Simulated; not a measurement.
# WBr, PBE with spin-orbit coupling: a self-consistent calculation at fixed positions

Program: an electronic-structure code (development build), plane waves with its own PAW datasets. The cell is a known structure type with other elements put in, at an estimated volume. It was generated, and needn't be a real material.

## Input

Lengths are in Å, energies in eV and positions fractional. Keys for the starting density, mixing and convergence are left out.

```yaml
crystal:
  lattice:
    - [-3.00524612, 3.05123109, 0.0]
    - [3.00524612, 0.0, 3.28007367]
    - [3.00524612, 3.05123109, 0.0]
  atoms:
    - { symbol: W, position: [0.0, 0.0, 0.0], spin: 1, spin_axis: [-0.70172, 0.71246, 0.0] }
    - { symbol: Br, position: [0.5, 0.0, 0.5] }
kpoints:
  mp_grid: { grid: [5, 6, 5], shift: [0.5, 0.0, 0.5] }
magnetization:
  noncollinear: true
  spin_orbit: true
scf:
  occupations: { method: fermi_dirac, width: 0.0176 }
hamiltonian:
  pseudopotentials: { kind: paw_fr }
  xc: pbe
basis:
  ecutwfc: 420
```

## Result

- Free energy: -13187.9222 eV per cell, -6593.9611 eV per atom (its zero depends on the PAW datasets)
- Energy extrapolated to zero smearing: -13187.9216 eV per cell
- Valence electrons: 21
- k-points at the start of the run: 76
- Spin: spinor wavefunctions
- Total spin moment of the cell: about (0.3, 0.0, -4.8) μB

Electrons near each atom are the smooth valence density's integral over a sphere (radii in Å: W 1.40, Br 1.40). The spheres may overlap, only waves up to 11 Å⁻¹ are summed, and the values aren't ionic charges. The spin moments are the program's own, under a smooth weight round each atom that overlaps its neighbours', so an atom can show some of a neighbour's spin and they needn't add up to the total.

| Atom | Electrons | Spin moment (x, y, z), μB |
|---|---|---|
| W 1 | 11.94 | 0.18, 0.01, -2.62 |
| Br 2 | 6.00 | 0.01, 0.00, -0.12 |

Long-wave Fourier components of the smooth valence density, as its integral over the cell times exp(-iG·r), in electrons:

| h k l | d, Å | Re | Im |
|---|---|---|---|
| 0 0 1 | 3.586 | 5.00 | 0.00 |
| 0 1 1 | 3.586 | 5.01 | 0.00 |
| 1 0 0 | 3.586 | 5.00 | 0.00 |
| 1 -1 0 | 3.586 | 5.01 | 0.00 |
| 0 1 0 | 3.280 | 11.3 | 0.00 |
| 1 0 1 | 3.051 | 10.4 | 0.00 |
| 1 -1 -1 | 3.005 | 10.2 | 0.00 |
| 1 -1 1 | 2.234 | 6.21 | 0.00 |
| 1 1 1 | 2.234 | 6.21 | 0.00 |
| 1 0 -1 | 2.216 | 6.10 | 0.00 |
| 1 -2 -1 | 2.216 | 6.10 | 0.00 |
| 0 1 2 | 2.141 | 5.65 | 0.00 |
| 2 -1 0 | 2.141 | 5.65 | 0.00 |
| 0 1 -1 | 1.948 | 3.20 | 0.00 |

This state isn't known to be the ground state.
